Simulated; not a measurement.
# LiRb2F6Ga, r2SCAN: a self-consistent calculation at fixed positions

Program: an electronic-structure code (development build), plane waves with its own PAW datasets. The cell is disordered. It was generated, and needn't be a real material.

## Input

Lengths are in Å, energies in eV and positions fractional. Keys for the starting density, mixing and convergence are left out.

```yaml
crystal:
  lattice:
    - [6.635002, 1.38228, 0.223158]
    - [-0.181731, 4.845186, -0.90467]
    - [0.567524, 1.025784, 5.513953]
  atoms:
    - { symbol: Li, position: [0.170815, 0.950174, 0.515486] }
    - { symbol: Rb, position: [0.26148, 0.37551, 0.928011] }
    - { symbol: Rb, position: [0.747951, 0.481321, 0.469184] }
    - { symbol: F, position: [0.358427, 0.864876, 0.148695] }
    - { symbol: F, position: [0.943418, 0.768995, 0.775267] }
    - { symbol: F, position: [0.534501, 0.093399, 0.210998] }
    - { symbol: F, position: [0.593597, 0.666245, 0.955623] }
    - { symbol: F, position: [0.631767, 0.998019, 0.815834] }
    - { symbol: F, position: [0.418188, 0.842435, 0.732374] }
    - { symbol: Ga, position: [0.962494, 0.936404, 0.140717] }
kpoints:
  mp_grid: { grid: [3, 4, 3], shift: [0.0, 0.5, 0.0] }
magnetization:
  spin_polarized: false
scf:
  occupations: { method: fermi_dirac, width: 0.0681 }
  lower_state_search: "off"
hamiltonian:
  pseudopotentials: { kind: paw }
  xc: r2scan
basis:
  ecutwfc: 500
```

## Result

- Free energy: -15403.2716 eV per cell, -1540.3272 eV per atom (its zero depends on the PAW datasets)
- Energy extrapolated to zero smearing: -15403.1846 eV per cell
- Valence electrons: 76
- k-points at the start of the run: 18
- Spin: not polarised

Electrons near each atom are the smooth valence density's integral over a sphere (radii in Å: Li 1.40, Rb 1.40, F 0.96, Ga 1.40). The spheres may overlap, only waves up to 11 Å⁻¹ are summed, and the values aren't ionic charges.

| Atom | Electrons |
|---|---|
| Li 1 | 2.48 |
| Rb 2 | 7.48 |
| Rb 3 | 7.46 |
| F 4 | 6.61 |
| F 5 | 6.66 |
| F 6 | 6.58 |
| F 7 | 6.57 |
| F 8 | 6.53 |
| F 9 | 6.65 |
| Ga 10 | 11.51 |

Long-wave Fourier components of the smooth valence density, as its integral over the cell times exp(-iG·r), in electrons:

| h k l | d, Å | Re | Im |
|---|---|---|---|
| 1 0 0 | 6.598 | -8.92 | 4.55 |
| 0 0 1 | 5.554 | 19.1 | 2.45 |
| 0 1 0 | 4.868 | 18.6 | 18.6 |
| 1 0 1 | 4.659 | -4.87 | -8.63 |
| 1 1 0 | 4.259 | -2.80 | -0.05 |
| 1 0 -1 | 3.932 | -2.49 | -0.42 |
| 0 1 -1 | 3.720 | 16.0 | 13.3 |
| 1 -1 0 | 3.646 | 0.52 | -3.57 |
| 0 1 1 | 3.605 | 0.43 | -0.79 |
| 1 1 1 | 3.523 | -3.29 | -1.47 |
| 2 0 0 | 3.299 | 11.0 | 4.23 |
| 1 1 -1 | 3.253 | -1.64 | 17.3 |
| 1 -1 1 | 3.228 | 1.48 | 9.81 |
| 2 0 1 | 3.076 | 12.2 | -4.10 |

This state isn't known to be the ground state.
